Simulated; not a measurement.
# Sr4Ag4As4, PBE: a self-consistent calculation at fixed positions

Program: an electronic-structure code (development build), plane waves with its own PAW datasets. The cell is strained, with displaced atoms. It was generated, and needn't be a real material.

## Input

Lengths are in Å, energies in eV and positions fractional. Keys for the starting density, mixing and convergence are left out.

```yaml
crystal:
  lattice:
    - [6.917639, 3.830519, -0.02934]
    - [-2.374372, 3.949152, 0.019029]
    - [4.601732, -0.044652, 8.245139]
  atoms:
    - { symbol: Sr, position: [0.007918, 0.995973, 0.997579] }
    - { symbol: Sr, position: [0.496289, 0.50431, 0.002487] }
    - { symbol: Sr, position: [0.246028, 0.752483, 0.500623] }
    - { symbol: Sr, position: [0.762046, 0.252964, 0.498846] }
    - { symbol: Ag, position: [0.292599, 0.369921, 0.743633] }
    - { symbol: Ag, position: [0.793762, 0.874327, 0.750732] }
    - { symbol: Ag, position: [0.211078, 0.127499, 0.244149] }
    - { symbol: Ag, position: [0.715795, 0.619276, 0.24279] }
    - { symbol: As, position: [0.039987, 0.621041, 0.241827] }
    - { symbol: As, position: [0.538969, 0.12231, 0.246727] }
    - { symbol: As, position: [0.4599, 0.866734, 0.747166] }
    - { symbol: As, position: [0.956723, 0.370657, 0.751048] }
kpoints:
  mp_grid: { grid: [3, 4, 2], shift: [0.0, 0.5, 0.0] }
magnetization:
  spin_polarized: false
scf:
  occupations: { method: fermi_dirac }
  lower_state_search: "off"
hamiltonian:
  pseudopotentials: { kind: paw }
  xc: pbe
basis:
  ecutwfc: 420
```

## Result

- Free energy: -63973.1323 eV per cell, -5331.0944 eV per atom (its zero depends on the PAW datasets)
- Energy extrapolated to zero smearing: -63973.1303 eV per cell
- Valence electrons: 176
- k-points at the start of the run: 12
- Spin: not polarised

Electrons near each atom are the smooth valence density's integral over a sphere (radii in Å: Sr 1.40, Ag 1.40, As 1.40). The spheres may overlap, only waves up to 11 Å⁻¹ are summed, and the values aren't ionic charges.

| Atom | Electrons |
|---|---|
| Sr 1 | 8.02 |
| Sr 2 | 8.01 |
| Sr 3 | 8.00 |
| Sr 4 | 8.00 |
| Ag 5 | 18.13 |
| Ag 6 | 18.14 |
| Ag 7 | 18.14 |
| Ag 8 | 18.13 |
| As 9 | 14.12 |
| As 10 | 14.08 |
| As 11 | 14.08 |
| As 12 | 14.11 |

Long-wave Fourier components of the smooth valence density, as the integral over the cell of the density times exp(-iG·r), in electrons:

| h k l | d, Å | Re | Im |
|---|---|---|---|
| 0 0 1 | 8.269 | 1.70 | 0.00 |
| 1 0 0 | 7.150 | 1.36 | -0.37 |
| 1 0 1 | 7.110 | -0.03 | 0.14 |
| 1 0 -1 | 4.537 | 0.27 | 0.48 |
| 1 0 2 | 4.506 | -1.34 | -0.12 |
| 0 1 0 | 4.446 | -0.56 | -0.39 |
| 0 1 -1 | 4.427 | 0.55 | 0.04 |
| 0 0 2 | 4.135 | -83.1 | -5.53 |
| 1 -1 1 | 4.042 | -30.3 | 0.01 |
| 2 0 1 | 3.951 | -27.5 | -1.35 |
| 1 1 0 | 3.918 | -29.8 | -1.36 |
| 1 -1 0 | 3.647 | 10.2 | -0.85 |
| 1 -1 2 | 3.616 | -11.5 | -0.58 |
| 2 0 0 | 3.575 | -10.2 | 2.88 |

This state isn't known to be the ground state.
